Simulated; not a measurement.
# Rh2LuSi2, PBE0: a self-consistent calculation at fixed positions

Program: an electronic-structure code (development build), plane waves with its own PAW datasets. The cell is strained, with displaced atoms. It was generated, and needn't be a real material.

## Input

Lengths are in Å, energies in eV and positions fractional. Keys for the starting density, mixing and convergence are left out.

```yaml
crystal:
  lattice:
    - [-0.020929, 3.991987, -0.024383]
    - [4.027442, -0.020929, -0.047357]
    - [2.061683, 2.015612, -4.976284]
  atoms:
    - { symbol: Rh, position: [0.763304, 0.290979, 0.482352], spin: 1.0 }
    - { symbol: Rh, position: [0.251401, 0.773524, 0.516818], spin: 1.0 }
    - { symbol: Lu, position: [0.002881, 0.988227, 0.005749], spin: 0.0 }
    - { symbol: Si, position: [0.397063, 0.322698, 0.273233], spin: 0.0 }
    - { symbol: Si, position: [0.62602, 0.642955, 0.695811], spin: 0.0 }
kpoints:
  mp_grid: { grid: [3, 3, 2], shift: [0, 0, 0] }
magnetization:
  spin_polarized: true
scf:
  occupations: { method: gaussian, width: 0.0131 }
hamiltonian:
  pseudopotentials: { kind: paw }
  xc: pbe0
basis:
  ecutwfc: 420
```

## Result

The hybrid ran on the mesh above. Its free energy and density were then corrected to a 5×5×4 mesh, by adding the change that a PBE run showed between the two meshes.

- Free energy: -28815.5957 eV per cell, -5763.1191 eV per atom (its zero depends on the PAW datasets)
- Valence electrons: 67
- k-points at the start of the run: 10
- Spin: collinear
- Total spin moment of the cell: about 0.0 μB

Electrons near each atom are the smooth valence density's integral over a sphere (radii in Å: Rh 1.40, Lu 1.40, Si 1.40). The spheres may overlap, only waves up to 11 Å⁻¹ are summed, and the values aren't ionic charges. The spin moments are the program's own, from other spheres that don't overlap.

| Atom | Electrons | Spin moment, μB |
|---|---|---|
| Rh 1 | 16.96 | 0.01 |
| Rh 2 | 17.06 | 0.01 |
| Lu 3 | 22.76 | 0.02 |
| Si 4 | 4.36 | 0.00 |
| Si 5 | 4.55 | 0.00 |

Long-wave Fourier components of the smooth valence density, as its integral over the cell times exp(-iG·r), in electrons:

| h k l | d, Å | Re | Im |
|---|---|---|---|
| 0 0 1 | 4.939 | -8.24 | -0.96 |
| 0 1 1 | 3.760 | 15.4 | 0.49 |
| 1 0 1 | 3.717 | 19.3 | -1.15 |
| 0 1 0 | 3.698 | 15.8 | 1.49 |
| 1 0 0 | 3.685 | 17.4 | -0.20 |
| 1 -1 0 | 2.850 | -2.12 | -5.14 |
| 1 1 1 | 2.820 | -1.57 | 5.63 |
| 0 1 2 | 2.579 | 19.5 | -0.21 |
| 1 0 2 | 2.556 | 13.3 | -1.12 |
| 1 0 -1 | 2.525 | 13.6 | 0.27 |
| 0 1 -1 | 2.520 | 19.1 | 1.11 |
| 1 -1 -1 | 2.477 | 32.6 | 1.89 |
| 1 1 2 | 2.476 | 31.8 | -4.64 |
| 0 0 2 | 2.470 | 31.3 | -1.18 |

This state isn't known to be the ground state.
